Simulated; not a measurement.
# Ge4La4, PBE: a self-consistent calculation at fixed positions

Program: an electronic-structure code (development build), plane waves with its own PAW datasets. The cell is a crystal's, with a point defect. It was generated, and needn't be a real material.

## Input

Lengths are in Å, energies in eV and positions fractional. Keys for the starting density, mixing and convergence are left out.

```yaml
crystal:
  lattice:
    - [4.661159, -0.045491, 0.047984]
    - [2.399261, -6.989209, 0.0416]
    - [-0.070992, 0.017255, -6.978317]
  atoms:
    - { symbol: Ge, position: [0.410085, 0.211235, 0.454131] }
    - { symbol: La, position: [0.603205, 0.7772, 0.935753] }
    - { symbol: Ge, position: [0.587195, 0.795309, 0.534351] }
    - { symbol: Ge, position: [0.429307, 0.172907, 0.043883] }
    - { symbol: La, position: [0.057292, 0.890838, 0.247365] }
    - { symbol: La, position: [0.926056, 0.114871, 0.753171] }
    - { symbol: La, position: [0.26386, 0.529118, 0.732994] }
    - { symbol: Ge, position: [0.790335, 0.45043, 0.247757] }
kpoints:
  mp_grid: { grid: [4, 3, 3], shift: [0.5, 0.5, 0.0] }
magnetization:
  spin_polarized: false
scf:
  occupations: { method: fermi_dirac }
  lower_state_search: "off"
hamiltonian:
  pseudopotentials: { kind: paw }
  xc: pbe
basis:
  ecutwfc: 420
```

## Result

- Free energy: -42182.1854 eV per cell, -5272.7732 eV per atom (its zero depends on the PAW datasets)
- Energy extrapolated to zero smearing: -42182.0747 eV per cell
- Valence electrons: 100
- k-points at the start of the run: 18
- Spin: not polarised

Electrons near each atom are the smooth valence density's integral over a sphere (radii in Å: Ge 1.40, La 1.40). The spheres may overlap, only waves up to 11 Å⁻¹ are summed, and the values aren't ionic charges.

| Atom | Electrons |
|---|---|
| Ge 1 | 12.76 |
| La 2 | 8.50 |
| Ge 3 | 12.92 |
| Ge 4 | 12.88 |
| La 5 | 8.24 |
| La 6 | 8.26 |
| La 7 | 8.31 |
| Ge 8 | 12.49 |

Long-wave Fourier components of the smooth valence density, as its integral over the cell times exp(-iG·r), in electrons:

| h k l | d, Å | Re | Im |
|---|---|---|---|
| 0 0 1 | 6.977 | -4.78 | -4.94 |
| 0 1 0 | 6.965 | 6.84 | -5.35 |
| 0 1 -1 | 4.941 | 8.48 | -6.93 |
| 0 1 1 | 4.918 | -5.84 | -0.91 |
| 1 1 0 | 4.445 | -16.0 | -2.11 |
| 1 0 0 | 4.393 | -21.1 | 4.11 |
| 1 1 -1 | 3.785 | 9.32 | -0.17 |
| 1 0 -1 | 3.748 | -1.43 | 1.21 |
| 1 1 1 | 3.714 | -2.59 | 4.33 |
| 1 0 1 | 3.688 | 10.7 | -2.57 |
| 0 0 2 | 3.489 | 5.56 | -1.90 |
| 0 2 0 | 3.483 | -14.0 | -1.88 |
| 1 2 0 | 3.322 | 13.2 | 11.3 |
| 1 -1 0 | 3.257 | 5.69 | -9.58 |

This state isn't known to be the ground state.
